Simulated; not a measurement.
# TaNi2, r2SCAN: a self-consistent calculation at fixed positions

Program: an electronic-structure code (development build), plane waves with its own PAW datasets. The cell is a known structure type with other elements put in, then strained and with its atoms displaced. It was generated, and needn't be a real material.

## Input

Lengths are in Å, energies in eV and positions fractional. Keys for the starting density, mixing and convergence are left out.

```yaml
crystal:
  lattice:
    - [-0.032583, 0.015489, 3.607712]
    - [2.636142, 0.009139, -0.023494]
    - [1.348007, 3.882614, -1.798929]
  atoms:
    - { symbol: Ta, position: [0.055654, 0.984861, 0.052911] }
    - { symbol: Ni, position: [0.291251, 0.746575, 0.646143] }
    - { symbol: Ni, position: [0.659574, 0.327328, 0.315241] }
kpoints:
  mp_grid: { grid: [6, 7, 5], shift: [0.5, 0.5, 0.5] }
magnetization:
  spin_polarized: false
scf:
  occupations: { method: fermi_dirac }
  lower_state_search: "off"
hamiltonian:
  pseudopotentials: { kind: paw }
  xc: r2scan
basis:
  ecutwfc: 500
```

## Result

- Free energy: -21634.8437 eV per cell, -7211.6146 eV per atom (its zero depends on the PAW datasets)
- Energy extrapolated to zero smearing: -21634.8124 eV per cell
- Valence electrons: 49
- k-points at the start of the run: 105
- Spin: not polarised

Electrons near each atom are the smooth valence density's integral over a sphere (radii in Å: Ta 1.40, Ni 1.38). The spheres may overlap, only waves up to 11 Å⁻¹ are summed, and the values aren't ionic charges.

| Atom | Electrons |
|---|---|
| Ta 1 | 11.72 |
| Ni 2 | 18.15 |
| Ni 3 | 18.36 |

Long-wave Fourier components of the smooth valence density, as the integral over the cell of the density times exp(-iG·r), in electrons:

| h k l | d, Å | Re | Im |
|---|---|---|---|
| 0 0 1 | 3.886 | -7.18 | -4.66 |
| 1 0 0 | 3.283 | -4.46 | -4.29 |
| 1 0 -1 | 3.261 | -9.38 | -0.67 |
| 0 1 1 | 2.502 | -12.4 | 0.70 |
| 0 1 0 | 2.491 | -0.96 | 1.92 |
| 1 -1 -1 | 2.147 | 23.8 | 4.99 |
| 1 0 1 | 2.113 | 23.9 | 3.50 |
| 1 1 0 | 2.110 | 25.2 | -2.62 |
| 1 0 -2 | 2.095 | 25.1 | -0.74 |
| 0 0 2 | 1.943 | -7.10 | -4.48 |
| 1 -1 -2 | 1.879 | -0.19 | 0.20 |
| 1 -1 0 | 1.879 | -11.7 | -7.18 |
| 1 1 1 | 1.863 | -4.69 | -1.92 |
| 0 1 2 | 1.854 | 21.3 | -1.30 |

This state isn't known to be the ground state. Spin polarisation was switched off, and a magnetic state may lie much lower.
